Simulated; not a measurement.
# Li2NbTaO6, r2SCAN: a self-consistent calculation at fixed positions

Program: an electronic-structure code (development build), plane waves with its own PAW datasets. The cell is a known structure type with other elements put in, at an estimated volume. It was generated, and needn't be a real material.

## Input

Lengths are in Å, energies in eV and positions fractional. Keys for the starting density, mixing and convergence are left out.

```yaml
crystal:
  lattice:
    - [-2.545833, 2.540019, 3.586889]
    - [2.534558, -2.540019, 3.586889]
    - [2.545833, 2.540019, -3.586889]
  atoms:
    - { symbol: Li, position: [0.249, 0.751, 0.502] }
    - { symbol: Li, position: [0.751, 0.249, 0.498] }
    - { symbol: Nb, position: [0.0, 0.0, 0.0] }
    - { symbol: Ta, position: [0.5, 0.5, 0.0] }
    - { symbol: O, position: [0.251, 0.288, 0.037] }
    - { symbol: O, position: [0.749, 0.712, 0.963] }
    - { symbol: O, position: [0.2023, 0.2323, 0.502] }
    - { symbol: O, position: [0.2697, 0.7677, 0.97] }
    - { symbol: O, position: [0.7977, 0.7677, 0.498] }
    - { symbol: O, position: [0.7303, 0.2323, 0.03] }
kpoints:
  mp_grid: { grid: [4, 4, 5], shift: [0.0, 0.5, 0.0] }
magnetization:
  spin_polarized: false
scf:
  occupations: { method: fermi_dirac, width: 0.1246 }
  lower_state_search: "off"
hamiltonian:
  pseudopotentials: { kind: paw }
  xc: r2scan
basis:
  ecutwfc: 500
```

## Result

- Free energy: -18335.0322 eV per cell, -1833.5032 eV per atom (its zero depends on the PAW datasets)
- Energy extrapolated to zero smearing: -18335.0322 eV per cell
- Valence electrons: 68
- k-points at the start of the run: 40
- Spin: not polarised

Electrons near each atom are the smooth valence density's integral over a sphere (radii in Å: Li 1.40, Nb 1.40, Ta 1.40, O 0.95). The spheres may overlap, only waves up to 11 Å⁻¹ are summed, and the values aren't ionic charges.

| Atom | Electrons |
|---|---|
| Li 1 | 2.63 |
| Li 2 | 2.63 |
| Nb 3 | 13.92 |
| Ta 4 | 14.05 |
| O 5 | 6.08 |
| O 6 | 6.08 |
| O 7 | 6.07 |
| O 8 | 6.07 |
| O 9 | 6.07 |
| O 10 | 6.07 |

Long-wave Fourier components of the smooth valence density, as its integral over the cell times exp(-iG·r), in electrons:

| h k l | d, Å | Re | Im |
|---|---|---|---|
| 1 0 -1 | 4.149 | -4.12 | 0.00 |
| 0 1 -1 | 4.146 | 1.91 | 0.00 |
| 1 0 0 | 4.146 | 1.91 | 0.00 |
| 0 0 1 | 3.592 | 21.3 | 0.00 |
| 1 -1 0 | 3.592 | 21.3 | 0.00 |
| 1 1 -1 | 3.587 | 19.9 | 0.00 |
| 1 -1 -1 | 2.540 | 5.41 | 0.00 |
| 1 -1 1 | 2.540 | 6.22 | 0.00 |
| 1 1 -2 | 2.540 | 5.48 | 0.00 |
| 2 0 -1 | 2.540 | 5.48 | 0.00 |
| 0 2 -1 | 2.537 | 6.66 | 0.00 |
| 1 1 0 | 2.537 | 6.66 | 0.00 |
| 1 0 -2 | 2.167 | 2.28 | 0.00 |
| 2 -1 -1 | 2.167 | 2.28 | 0.00 |

This state isn't known to be the ground state.
